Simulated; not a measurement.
# NaBr6YCs2, PBE: a self-consistent calculation at fixed positions

Program: an electronic-structure code (development build), plane waves with its own PAW datasets. The cell is strained, with displaced atoms. It was generated, and needn't be a real material.

## Input

Lengths are in Å, energies in eV and positions fractional. Keys for the starting density, mixing and convergence are left out.

```yaml
crystal:
  lattice:
    - [0.030939, 5.571593, 5.715992]
    - [5.750795, 0.019494, 5.727437]
    - [5.711893, 5.544135, 0.058397]
  atoms:
    - { symbol: Na, position: [0.499635, 0.493647, 0.5059] }
    - { symbol: Br, position: [0.768079, 0.231861, 0.249856] }
    - { symbol: Br, position: [0.256403, 0.754109, 0.232701] }
    - { symbol: Br, position: [0.245993, 0.764119, 0.749902] }
    - { symbol: Br, position: [0.763258, 0.247322, 0.755046] }
    - { symbol: Br, position: [0.252186, 0.2437, 0.764868] }
    - { symbol: Br, position: [0.740975, 0.74835, 0.25735] }
    - { symbol: "Y", position: [0.01177, 0.99175, 0.99581] }
    - { symbol: Cs, position: [0.244496, 0.245679, 0.258168] }
    - { symbol: Cs, position: [0.755216, 0.742241, 0.749099] }
kpoints:
  mp_grid: { grid: [3, 3, 3], shift: [0.0, 0.5, 0.5] }
magnetization:
  spin_polarized: false
scf:
  occupations: { method: fermi_dirac }
  lower_state_search: "off"
hamiltonian:
  pseudopotentials: { kind: paw }
  xc: pbe
basis:
  ecutwfc: 420
```

## Result

- Free energy: -33394.1479 eV per cell, -3339.4148 eV per atom (its zero depends on the PAW datasets)
- Energy extrapolated to zero smearing: -33394.1479 eV per cell
- Valence electrons: 80
- k-points at the start of the run: 14
- Spin: not polarised

Electrons near each atom are the smooth valence density's integral over a sphere (radii in Å: Na 1.40, Br 1.40, Y 1.40, Cs 1.40). The spheres may overlap, only waves up to 11 Å⁻¹ are summed, and the values aren't ionic charges.

| Atom | Electrons |
|---|---|
| Na 1 | 8.28 |
| Br 2 | 6.11 |
| Br 3 | 6.15 |
| Br 4 | 6.13 |
| Br 5 | 6.14 |
| Br 6 | 6.12 |
| Br 7 | 6.10 |
| Y 8 | 8.83 |
| Cs 9 | 6.67 |
| Cs 10 | 6.67 |

Long-wave Fourier components of the smooth valence density, as its integral over the cell times exp(-iG·r), in electrons:

| h k l | d, Å | Re | Im |
|---|---|---|---|
| 1 1 1 | 6.566 | 1.53 | -0.03 |
| 0 1 0 | 6.535 | 2.23 | 0.12 |
| 1 0 0 | 6.520 | 1.85 | -0.68 |
| 0 0 1 | 6.477 | 1.46 | 0.52 |
| 0 1 1 | 5.715 | 14.9 | 0.22 |
| 1 1 0 | 5.692 | 14.8 | -1.97 |
| 1 0 1 | 5.548 | 14.8 | -1.16 |
| 1 2 1 | 4.058 | 14.8 | 1.09 |
| 1 0 -1 | 4.009 | 14.6 | -1.46 |
| 2 1 1 | 3.990 | 14.7 | -0.14 |
| 1 -1 0 | 3.984 | 14.7 | -0.53 |
| 1 1 2 | 3.978 | 14.7 | -0.72 |
| 0 1 -1 | 3.957 | 14.6 | 0.94 |
| 1 2 2 | 3.449 | -1.87 | 0.48 |

This state isn't known to be the ground state.
